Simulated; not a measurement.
# Co4Ge4Ti4, PBE: a self-consistent calculation at fixed positions

Program: an electronic-structure code (development build), plane waves with its own PAW datasets. The cell is a known structure type with other elements put in, then strained and with its atoms displaced. It was generated, and needn't be a real material.

## Input

Lengths are in Å, energies in eV and positions fractional. Keys for the starting density, mixing and convergence are left out.

```yaml
crystal:
  lattice:
    - [6.218975, -0.000887, -0.014844]
    - [-0.001013, 7.128631, 0.086222]
    - [-0.00886, 0.045091, 3.755111]
  atoms:
    - { symbol: Co, position: [0.123709, 0.544789, 0.242339] }
    - { symbol: Co, position: [0.849101, 0.438161, 0.727352] }
    - { symbol: Co, position: [0.645518, 0.954282, 0.283086] }
    - { symbol: Co, position: [0.365729, 0.064141, 0.736115] }
    - { symbol: Ge, position: [0.763488, 0.632749, 0.253541] }
    - { symbol: Ge, position: [0.236425, 0.39059, 0.76722] }
    - { symbol: Ge, position: [0.266928, 0.892618, 0.244576] }
    - { symbol: Ge, position: [0.730254, 0.122161, 0.767308] }
    - { symbol: Ti, position: [0.997625, 0.19928, 0.232771] }
    - { symbol: Ti, position: [0.961201, 0.810106, 0.765626] }
    - { symbol: Ti, position: [0.502339, 0.317138, 0.260752] }
    - { symbol: Ti, position: [0.483247, 0.689431, 0.770957] }
kpoints:
  mp_grid: { grid: [3, 3, 5], shift: [0.0, 0.5, 0.0] }
magnetization:
  spin_polarized: false
scf:
  occupations: { method: fermi_dirac }
  lower_state_search: "off"
hamiltonian:
  pseudopotentials: { kind: paw }
  xc: pbe
basis:
  ecutwfc: 420
```

## Result

- Free energy: -47689.8781 eV per cell, -3974.1565 eV per atom (its zero depends on the PAW datasets)
- Energy extrapolated to zero smearing: -47689.6930 eV per cell
- Valence electrons: 172
- k-points at the start of the run: 23
- Spin: not polarised

Electrons near each atom are the smooth valence density's integral over a sphere (radii in Å: Co 1.39, Ge 1.40, Ti 1.40). The spheres may overlap, only waves up to 11 Å⁻¹ are summed, and the values aren't ionic charges.

| Atom | Electrons |
|---|---|
| Co 1 | 17.10 |
| Co 2 | 17.08 |
| Co 3 | 17.13 |
| Co 4 | 17.06 |
| Ge 5 | 13.60 |
| Ge 6 | 13.60 |
| Ge 7 | 13.38 |
| Ge 8 | 13.68 |
| Ti 9 | 10.99 |
| Ti 10 | 10.95 |
| Ti 11 | 10.94 |
| Ti 12 | 10.92 |

Long-wave Fourier components of the smooth valence density, as the integral over the cell of the density times exp(-iG·r), in electrons:

| h k l | d, Å | Re | Im |
|---|---|---|---|
| 0 1 0 | 7.127 | -0.47 | -2.95 |
| 1 0 0 | 6.219 | -0.69 | 4.19 |
| 1 -1 0 | 4.686 | -23.8 | 0.85 |
| 1 1 0 | 4.685 | -27.6 | 2.33 |
| 0 0 1 | 3.754 | -0.60 | -0.04 |
| 0 2 0 | 3.563 | 21.9 | 0.67 |
| 0 1 1 | 3.355 | 14.1 | -0.09 |
| 0 1 -1 | 3.289 | -17.8 | 1.11 |
| 1 0 -1 | 3.221 | 3.36 | -0.81 |
| 1 0 1 | 3.207 | 2.21 | -6.66 |
| 2 0 0 | 3.110 | -18.6 | 4.45 |
| 1 -2 0 | 3.092 | -13.0 | -6.45 |
| 1 2 0 | 3.092 | 11.9 | -1.36 |
| 1 -1 -1 | 2.958 | -4.93 | 2.56 |

This state isn't known to be the ground state. Spin polarisation was switched off, and a magnetic state may lie much lower.
